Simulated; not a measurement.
# ScMn4Pd8, r2SCAN: a self-consistent calculation at fixed positions

Program: an electronic-structure code (development build), plane waves with its own PAW datasets. The cell is a known structure type with other elements put in, at an estimated volume. It was generated, and needn't be a real material.

## Input

Lengths are in Å, energies in eV and positions fractional. Keys for the starting density, mixing and convergence are left out.

```yaml
crystal:
  lattice:
    - [0.0, 0.0, 5.047899]
    - [4.373703, -4.373703, 2.52395]
    - [4.373703, 4.373703, -2.52395]
  atoms:
    - { symbol: Sc, position: [0.0, 0.0, 0.0] }
    - { symbol: Mn, position: [0.5, 0.0, 0.5] }
    - { symbol: Mn, position: [0.5, 0.5, 0.0] }
    - { symbol: Mn, position: [0.0, 0.0, 0.5] }
    - { symbol: Mn, position: [0.0, 0.5, 0.0] }
    - { symbol: Pd, position: [0.5, 0.781, 0.781] }
    - { symbol: Pd, position: [0.281, 0.219, 0.781] }
    - { symbol: Pd, position: [0.5, 0.219, 0.219] }
    - { symbol: Pd, position: [0.719, 0.781, 0.219] }
    - { symbol: Pd, position: [0.0, 0.3378, 0.3378] }
    - { symbol: Pd, position: [0.3378, 0.6622, 0.3378] }
    - { symbol: Pd, position: [0.0, 0.6622, 0.6622] }
    - { symbol: Pd, position: [0.6622, 0.3378, 0.6622] }
kpoints:
  mp_grid: { grid: [4, 3, 3], shift: [0.0, 0.0, 0.0] }
magnetization:
  spin_polarized: false
scf:
  occupations: { method: fermi_dirac }
  lower_state_search: "off"
hamiltonian:
  pseudopotentials: { kind: paw }
  xc: r2scan
basis:
  ecutwfc: 500
```

## Result

- Free energy: -73640.2428 eV per cell, -5664.6341 eV per atom (its zero depends on the PAW datasets)
- Energy extrapolated to zero smearing: -73639.8983 eV per cell
- Valence electrons: 215
- k-points at the start of the run: 14
- Spin: not polarised

Electrons near each atom are the smooth valence density's integral over a sphere (radii in Å: Sc 1.40, Mn 1.40, Pd 1.40). The spheres may overlap, only waves up to 11 Å⁻¹ are summed, and the values aren't ionic charges.

| Atom | Electrons |
|---|---|
| Sc 1 | 9.27 |
| Mn 2 | 14.76 |
| Mn 3 | 14.76 |
| Mn 4 | 14.76 |
| Mn 5 | 14.76 |
| Pd 6 | 17.53 |
| Pd 7 | 17.53 |
| Pd 8 | 17.53 |
| Pd 9 | 17.53 |
| Pd 10 | 17.37 |
| Pd 11 | 17.37 |
| Pd 12 | 17.37 |
| Pd 13 | 17.37 |

Long-wave Fourier components of the smooth valence density, as its integral over the cell times exp(-iG·r), in electrons:

| h k l | d, Å | Re | Im |
|---|---|---|---|
| 0 0 1 | 6.185 | -12.0 | 0.00 |
| 0 1 0 | 6.185 | -12.0 | 0.00 |
| 0 1 1 | 4.374 | -23.5 | 0.00 |
| 0 1 -1 | 4.374 | -23.5 | 0.00 |
| 1 0 0 | 4.372 | -12.7 | 0.00 |
| 1 0 -1 | 4.372 | -12.7 | 0.00 |
| 1 1 -1 | 4.372 | -12.7 | 0.00 |
| 1 1 0 | 4.372 | -12.7 | 0.00 |
| 0 0 2 | 3.093 | -17.1 | 0.00 |
| 0 2 0 | 3.093 | -17.1 | 0.00 |
| 1 0 1 | 3.092 | 0.49 | 0.00 |
| 1 0 -2 | 3.092 | 0.49 | 0.00 |
| 1 1 1 | 3.092 | 0.50 | 0.00 |
| 1 1 -2 | 3.092 | 0.50 | 0.00 |

This state isn't known to be the ground state.
